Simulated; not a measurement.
# YFe2O4, a composed functional: a self-consistent calculation at fixed positions

Program: an electronic-structure code (development build), plane waves with its own PAW datasets. The cell is a known structure type with other elements put in, then strained and with its atoms displaced. It was generated, and needn't be a real material.

## Input

Lengths are in Å, energies in eV and positions fractional. Keys for the starting density, mixing and convergence are left out.

```yaml
crystal:
  lattice:
    - [3.606344, 0.020116, 0.055068]
    - [-1.664257, 0.978427, 8.754517]
    - [-1.820592, -3.13799, -0.008131]
  atoms:
    - { symbol: "Y", position: [0.007972, 0.99389, 0.031347] }
    - { symbol: Fe, position: [0.496798, 0.643603, 0.236755] }
    - { symbol: Fe, position: [0.614823, 0.384567, 0.763135] }
    - { symbol: O, position: [0.592851, 0.905582, 0.396505] }
    - { symbol: O, position: [0.461578, 0.095154, 0.759523] }
    - { symbol: O, position: [0.229228, 0.365197, 0.124637] }
    - { symbol: O, position: [0.809484, 0.642452, 0.918426] }
kpoints:
  mp_grid: { grid: [6, 2, 6], shift: [0.0, 0.5, 0.5] }
magnetization:
  spin_polarized: false
scf:
  occupations: { method: fermi_dirac }
  lower_state_search: "off"
hamiltonian:
  pseudopotentials: { kind: paw }
  xc: { exchange: { pbe: 0.35, slater: 0.65 }, correlation: lyp }
basis:
  ecutwfc: 420
```

## Result

- Free energy: -14817.7286 eV per cell, -2116.8184 eV per atom (its zero depends on the PAW datasets)
- Energy extrapolated to zero smearing: -14817.5130 eV per cell
- Valence electrons: 67
- k-points at the start of the run: 36
- Spin: not polarised

Electrons near each atom are the smooth valence density's integral over a sphere (radii in Å: Y 1.40, Fe 1.40, O 0.95). The spheres may overlap, only waves up to 11 Å⁻¹ are summed, and the values aren't ionic charges.

| Atom | Electrons |
|---|---|
| Y 1 | 9.25 |
| Fe 2 | 15.32 |
| Fe 3 | 15.36 |
| O 4 | 5.66 |
| O 5 | 5.61 |
| O 6 | 5.48 |
| O 7 | 5.49 |

Long-wave Fourier components of the smooth valence density, as its integral over the cell times exp(-iG·r), in electrons:

| h k l | d, Å | Re | Im |
|---|---|---|---|
| 0 1 0 | 8.785 | -8.70 | 2.35 |
| 0 2 0 | 4.393 | 8.08 | 0.86 |
| 1 0 -1 | 3.124 | 18.8 | -1.34 |
| 0 0 1 | 3.110 | 11.0 | -0.24 |
| 1 -1 0 | 3.075 | 14.1 | -2.39 |
| 1 0 0 | 3.047 | -20.7 | 8.22 |
| 1 -1 -1 | 3.040 | -19.3 | 4.28 |
| 0 1 -1 | 3.034 | -19.9 | -0.89 |
| 0 3 0 | 2.928 | 27.1 | -4.40 |
| 1 1 -1 | 2.856 | 11.4 | -2.08 |
| 0 1 1 | 2.839 | 12.6 | -1.44 |
| 1 -2 0 | 2.776 | 5.59 | -1.61 |
| 1 1 0 | 2.716 | 6.76 | -5.81 |
| 0 2 -1 | 2.675 | 11.9 | -6.86 |

This state isn't known to be the ground state.
